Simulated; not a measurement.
# Nd2Ni2AlN, a composed functional: a self-consistent calculation at fixed positions

Program: an electronic-structure code (development build), plane waves with its own PAW datasets. The cell is a known structure type with other elements put in, at an estimated volume. It was generated, and needn't be a real material.

## Input

Lengths are in Å, energies in eV and positions fractional. Keys for the starting density, mixing and convergence are left out.

```yaml
crystal:
  lattice:
    - [-2.065812, 3.067556, 4.41183]
    - [4.131624, 0.0, 0.0]
    - [2.065812, 3.067556, -4.41183]
  atoms:
    - { symbol: Nd, position: [0.19023, 0.69023, 0.80977] }
    - { symbol: Nd, position: [0.80977, 0.30977, 0.19023] }
    - { symbol: Ni, position: [0.292, 0.0, 0.292] }
    - { symbol: Ni, position: [0.708, 0.0, 0.708] }
    - { symbol: Al, position: [0.5, 0.5, 0.5] }
    - { symbol: "N", position: [0.0, 0.0, 0.0] }
kpoints:
  mp_grid: { grid: [4, 5, 4], shift: [0.0, 0.5, 0.0] }
magnetization:
  spin_polarized: false
scf:
  occupations: { method: fermi_dirac, width: 0.1411 }
  lower_state_search: "off"
hamiltonian:
  pseudopotentials: { kind: paw }
  xc: { exchange: { slater: 0.27, b88: 0.73 }, correlation: pbesol }
basis:
  ecutwfc: 420
```

## Result

- Free energy: -27148.9080 eV per cell, -4524.8180 eV per atom (its zero depends on the PAW datasets)
- Energy extrapolated to zero smearing: -27147.9185 eV per cell
- Valence electrons: 72
- k-points at the start of the run: 27
- Spin: not polarised

Electrons near each atom are the smooth valence density's integral over a sphere (radii in Å: Nd 1.40, Ni 1.38, Al 1.40, N 1.02). The spheres may overlap, only waves up to 11 Å⁻¹ are summed, and the values aren't ionic charges.

| Atom | Electrons |
|---|---|
| Nd 1 | 11.53 |
| Nd 2 | 11.53 |
| Ni 3 | 18.14 |
| Ni 4 | 18.14 |
| Al 5 | 2.23 |
| N 6 | 4.92 |

Long-wave Fourier components of the smooth valence density, as its integral over the cell times exp(-iG·r), in electrons:

| h k l | d, Å | Re | Im |
|---|---|---|---|
| 0 0 1 | 5.037 | 1.72 | 0.00 |
| 1 0 0 | 5.037 | 1.72 | 0.00 |
| 1 0 -1 | 4.412 | 23.3 | 0.00 |
| 0 1 0 | 3.742 | 26.6 | 0.00 |
| 1 -1 -1 | 3.742 | 26.6 | 0.00 |
| 0 1 1 | 3.427 | -18.3 | 0.00 |
| 1 -1 0 | 3.427 | -18.3 | 0.00 |
| 1 0 1 | 3.068 | -6.19 | 0.00 |
| 0 1 -1 | 2.706 | 4.94 | 0.00 |
| 1 1 0 | 2.706 | 4.94 | 0.00 |
| 1 -1 -2 | 2.706 | 4.94 | 0.00 |
| 2 -1 -1 | 2.706 | 4.94 | 0.00 |
| 1 0 -2 | 2.652 | -13.9 | 0.00 |
| 2 0 -1 | 2.652 | -13.9 | 0.00 |

This state isn't known to be the ground state.
